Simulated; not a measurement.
# Se4Cm2, a composed functional: a self-consistent calculation at fixed positions

Program: an electronic-structure code (development build), plane waves with its own PAW datasets. The cell is a crystal's, with a point defect. It was generated, and needn't be a real material.

## Input

Lengths are in Å, energies in eV and positions fractional. Keys for the starting density, mixing and convergence are left out.

```yaml
crystal:
  lattice:
    - [4.083742, 0.037543, 0.026015]
    - [0.037543, 4.086902, -0.031806]
    - [0.053153, -0.064986, 8.289252]
  atoms:
    - { symbol: Se, position: [0.980442, 0.023341, 0.000474] }
    - { symbol: Se, position: [0.530264, 0.499823, 0.989432] }
    - { symbol: Cm, position: [0.485658, 0.026072, 0.631593] }
    - { symbol: Se, position: [0.973791, 0.519795, 0.387673] }
    - { symbol: Se, position: [0.482139, 0.010145, 0.254188] }
    - { symbol: Cm, position: [0.981389, 0.507165, 0.742929] }
kpoints:
  mp_grid: { grid: [5, 5, 2], shift: [0.0, 0.5, 0.0] }
magnetization:
  spin_polarized: false
scf:
  occupations: { method: fermi_dirac, width: 0.0741 }
  lower_state_search: "off"
hamiltonian:
  pseudopotentials: { kind: paw }
  xc: { exchange: { rpbe: 0.44, rpw86: 0.56 }, correlation: pbesol }
basis:
  ecutwfc: 420
```

## Result

- Free energy: -54547.4971 eV per cell, -9091.2495 eV per atom (its zero depends on the PAW datasets)
- Energy extrapolated to zero smearing: -54547.2503 eV per cell
- Valence electrons: 100
- k-points at the start of the run: 26
- Spin: not polarised

Electrons near each atom are the smooth valence density's integral over a sphere (radii in Å: Se 1.40, Cm 1.40). The spheres may overlap, only waves up to 11 Å⁻¹ are summed, and the values aren't ionic charges.

| Atom | Electrons |
|---|---|
| Se 1 | 14.93 |
| Se 2 | 14.98 |
| Cm 3 | 15.63 |
| Se 4 | 14.80 |
| Se 5 | 14.79 |
| Cm 6 | 15.80 |

Long-wave Fourier components of the smooth valence density, as its integral over the cell times exp(-iG·r), in electrons:

| h k l | d, Å | Re | Im |
|---|---|---|---|
| 0 0 1 | 8.288 | 6.43 | 4.38 |
| 0 0 2 | 4.144 | 1.05 | 1.35 |
| 0 1 0 | 4.086 | -0.36 | -2.58 |
| 1 0 0 | 4.083 | 0.12 | 4.97 |
| 0 1 -1 | 3.688 | 0.49 | 6.68 |
| 1 0 1 | 3.682 | -2.25 | 9.43 |
| 1 0 -1 | 3.644 | -0.62 | -3.56 |
| 0 1 1 | 3.642 | 2.69 | -9.93 |
| 0 1 -2 | 2.933 | -1.07 | 18.8 |
| 1 0 2 | 2.928 | 1.36 | 20.6 |
| 1 1 0 | 2.915 | -18.7 | -3.21 |
| 1 0 -2 | 2.890 | 6.73 | -12.9 |
| 0 1 2 | 2.887 | -6.61 | -20.4 |
| 1 -1 0 | 2.862 | -17.7 | -7.82 |

This state isn't known to be the ground state.
